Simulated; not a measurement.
# CuNiSb2, PBE: a self-consistent calculation at fixed positions

Program: an electronic-structure code (development build), plane waves with its own PAW datasets. The cell is disordered. It was generated, and needn't be a real material.

## Input

Lengths are in Å, energies in eV and positions fractional. Keys for the starting density, mixing and convergence are left out.

```yaml
crystal:
  lattice:
    - [4.169906, -0.31755, -0.741283]
    - [0.116675, 4.036099, -0.070827]
    - [0.373448, 0.417346, 4.319259]
  atoms:
    - { symbol: Cu, position: [0.208847, 0.763402, 0.858533] }
    - { symbol: Ni, position: [0.675039, 0.748591, 0.505058] }
    - { symbol: Sb, position: [0.732201, 0.151197, 0.997078] }
    - { symbol: Sb, position: [0.270793, 0.241578, 0.391673] }
kpoints:
  mp_grid: { grid: [4, 5, 4], shift: [0.5, 0.0, 0.0] }
magnetization:
  spin_polarized: false
scf:
  occupations: { method: fermi_dirac }
  lower_state_search: "off"
hamiltonian:
  pseudopotentials: { kind: paw }
  xc: pbe
basis:
  ecutwfc: 420
```

## Result

- Free energy: -25432.4284 eV per cell, -6358.1071 eV per atom (its zero depends on the PAW datasets)
- Energy extrapolated to zero smearing: -25432.3906 eV per cell
- Valence electrons: 67
- k-points at the start of the run: 40
- Spin: not polarised

Electrons near each atom are the smooth valence density's integral over a sphere (radii in Å: Cu 1.40, Ni 1.38, Sb 1.40). The spheres may overlap, only waves up to 11 Å⁻¹ are summed, and the values aren't ionic charges.

| Atom | Electrons |
|---|---|
| Cu 1 | 18.48 |
| Ni 2 | 17.55 |
| Sb 3 | 13.22 |
| Sb 4 | 13.23 |

Long-wave Fourier components of the smooth valence density, as the integral over the cell of the density times exp(-iG·r), in electrons:

| h k l | d, Å | Re | Im |
|---|---|---|---|
| 0 0 1 | 4.322 | -2.68 | 6.48 |
| 1 0 0 | 4.225 | -5.53 | -2.04 |
| 0 1 0 | 4.023 | 8.12 | 11.8 |
| 1 0 -1 | 3.172 | 3.82 | -8.67 |
| 0 1 1 | 3.065 | -11.6 | -4.12 |
| 1 -1 0 | 2.967 | -0.55 | 3.86 |
| 1 0 1 | 2.890 | 13.1 | -2.10 |
| 1 1 0 | 2.862 | 0.10 | 2.63 |
| 0 1 -1 | 2.838 | 22.0 | -5.42 |
| 1 -1 -1 | 2.599 | -34.5 | 10.8 |
| 1 1 -1 | 2.396 | 30.8 | -2.87 |
| 1 1 1 | 2.378 | 28.1 | 25.3 |
| 1 -1 1 | 2.317 | -27.0 | -16.9 |
| 0 0 2 | 2.161 | 16.4 | 17.6 |

This state isn't known to be the ground state. Spin polarisation was switched off, and a magnetic state may lie much lower.
